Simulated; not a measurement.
# As4BrO6Rb, PBE: a self-consistent calculation at fixed positions

Program: an electronic-structure code (development build), plane waves with its own PAW datasets. The cell is disordered. It was generated, and needn't be a real material.

## Input

Lengths are in Å, energies in eV and positions fractional. Keys for the starting density, mixing and convergence are left out.

```yaml
crystal:
  lattice:
    - [5.489464, -0.694782, 0.463857]
    - [-0.077279, 6.825587, -1.460075]
    - [0.96645, 0.533229, 6.145066]
  atoms:
    - { symbol: As, position: [0.669138, 0.852535, 0.225431] }
    - { symbol: As, position: [0.671561, 0.57264, 0.608857] }
    - { symbol: As, position: [0.051941, 0.788049, 0.827229] }
    - { symbol: As, position: [0.06717, 0.211068, 0.283872] }
    - { symbol: Br, position: [0.86383, 0.490896, 0.111502] }
    - { symbol: O, position: [0.260513, 0.911248, 0.180761] }
    - { symbol: O, position: [0.480741, 0.160872, 0.323687] }
    - { symbol: O, position: [0.11214, 0.563959, 0.436788] }
    - { symbol: O, position: [0.323568, 0.436037, 0.027084] }
    - { symbol: O, position: [0.174298, 0.312228, 0.735388] }
    - { symbol: O, position: [0.169355, 0.003367, 0.53003] }
    - { symbol: Rb, position: [0.624786, 0.096989, 0.769949] }
kpoints:
  mp_grid: { grid: [4, 3, 3], shift: [0.0, 0.0, 0.5] }
magnetization:
  spin_polarized: false
scf:
  occupations: { method: fermi_dirac, width: 0.1187 }
  lower_state_search: "off"
hamiltonian:
  pseudopotentials: { kind: paw }
  xc: pbe
basis:
  ecutwfc: 420
```

## Result

- Free energy: -28856.6312 eV per cell, -2404.7193 eV per atom (its zero depends on the PAW datasets)
- Energy extrapolated to zero smearing: -28856.3486 eV per cell
- Valence electrons: 112
- k-points at the start of the run: 19
- Spin: not polarised

Electrons near each atom are the smooth valence density's integral over a sphere (radii in Å: As 1.40, Br 1.40, O 0.95, Rb 1.40). The spheres may overlap, only waves up to 11 Å⁻¹ are summed, and the values aren't ionic charges.

| Atom | Electrons |
|---|---|
| As 1 | 13.45 |
| As 2 | 13.38 |
| As 3 | 13.46 |
| As 4 | 13.31 |
| Br 5 | 5.90 |
| O 6 | 5.28 |
| O 7 | 5.28 |
| O 8 | 5.26 |
| O 9 | 5.23 |
| O 10 | 5.19 |
| O 11 | 5.25 |
| Rb 12 | 7.47 |

Long-wave Fourier components of the smooth valence density, as its integral over the cell times exp(-iG·r), in electrons:

| h k l | d, Å | Re | Im |
|---|---|---|---|
| 0 1 0 | 6.870 | 3.56 | 5.08 |
| 0 0 1 | 6.057 | -5.49 | -8.92 |
| 1 0 0 | 5.367 | 11.2 | -2.45 |
| 0 1 -1 | 4.771 | 11.3 | 15.8 |
| 1 -1 0 | 4.517 | 11.7 | -5.50 |
| 1 0 1 | 4.515 | 0.16 | -0.51 |
| 0 1 1 | 4.346 | -5.56 | -6.80 |
| 1 -1 1 | 4.122 | 14.9 | 2.88 |
| 1 1 0 | 3.990 | -15.8 | -4.86 |
| 1 0 -1 | 3.654 | 2.81 | -5.24 |
| 1 1 1 | 3.500 | -11.3 | 30.2 |
| 0 2 0 | 3.435 | -2.42 | 0.72 |
| 1 -1 -1 | 3.267 | -24.5 | 3.59 |
| 1 1 -1 | 3.187 | 14.7 | -0.04 |

This state isn't known to be the ground state.
